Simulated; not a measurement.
# CuPtI2, r2SCAN: a self-consistent calculation at fixed positions

Program: an electronic-structure code (development build), plane waves with its own PAW datasets. The cell is a known structure type with other elements put in, then strained and with its atoms displaced. It was generated, and needn't be a real material.

## Input

Lengths are in Å, energies in eV and positions fractional. Keys for the starting density, mixing and convergence are left out.

```yaml
crystal:
  lattice:
    - [4.566937, 0.031787, 0.041349]
    - [-2.25594, 3.885299, -0.020218]
    - [0.052446, 0.000669, 5.772388]
  atoms:
    - { symbol: Cu, position: [0.973676, 0.986828, 0.980413] }
    - { symbol: Pt, position: [0.970055, 0.956922, 0.511123] }
    - { symbol: I, position: [0.355931, 0.685418, 0.269937] }
    - { symbol: I, position: [0.662359, 0.351978, 0.721006] }
kpoints:
  mp_grid: { grid: [5, 5, 3], shift: [0.5, 0.0, 0.0] }
magnetization:
  spin_polarized: false
scf:
  occupations: { method: fermi_dirac }
  lower_state_search: "off"
hamiltonian:
  pseudopotentials: { kind: paw }
  xc: r2scan
basis:
  ecutwfc: 500
```

## Result

- Free energy: -34222.6575 eV per cell, -8555.6644 eV per atom (its zero depends on the PAW datasets)
- Energy extrapolated to zero smearing: -34222.5941 eV per cell
- Valence electrons: 71
- k-points at the start of the run: 38
- Spin: not polarised

Electrons near each atom are the smooth valence density's integral over a sphere (radii in Å: Cu 1.40, Pt 1.40, I 1.40). The spheres may overlap, only waves up to 11 Å⁻¹ are summed, and the values aren't ionic charges.

| Atom | Electrons |
|---|---|
| Cu 1 | 18.08 |
| Pt 2 | 16.89 |
| I 3 | 15.06 |
| I 4 | 15.08 |

Long-wave Fourier components of the smooth valence density, as its integral over the cell times exp(-iG·r), in electrons:

| h k l | d, Å | Re | Im |
|---|---|---|---|
| 0 0 1 | 5.772 | -2.59 | 3.11 |
| 1 0 0 | 3.965 | 15.0 | 5.96 |
| 1 -1 0 | 3.917 | 18.9 | -0.39 |
| 0 1 0 | 3.901 | 16.6 | 6.32 |
| 1 0 1 | 3.292 | -12.9 | 3.43 |
| 1 -1 1 | 3.265 | 23.8 | 6.74 |
| 1 0 -1 | 3.244 | 23.0 | -4.04 |
| 0 1 1 | 3.232 | 23.2 | -0.99 |
| 0 1 -1 | 3.232 | -12.5 | -2.11 |
| 1 -1 -1 | 3.218 | -14.3 | -1.06 |
| 0 0 2 | 2.886 | 5.82 | 0.98 |
| 1 0 2 | 2.351 | 32.4 | 5.59 |
| 1 -1 2 | 2.341 | 22.1 | 2.55 |
| 0 1 2 | 2.320 | 23.3 | 4.99 |

This state isn't known to be the ground state.
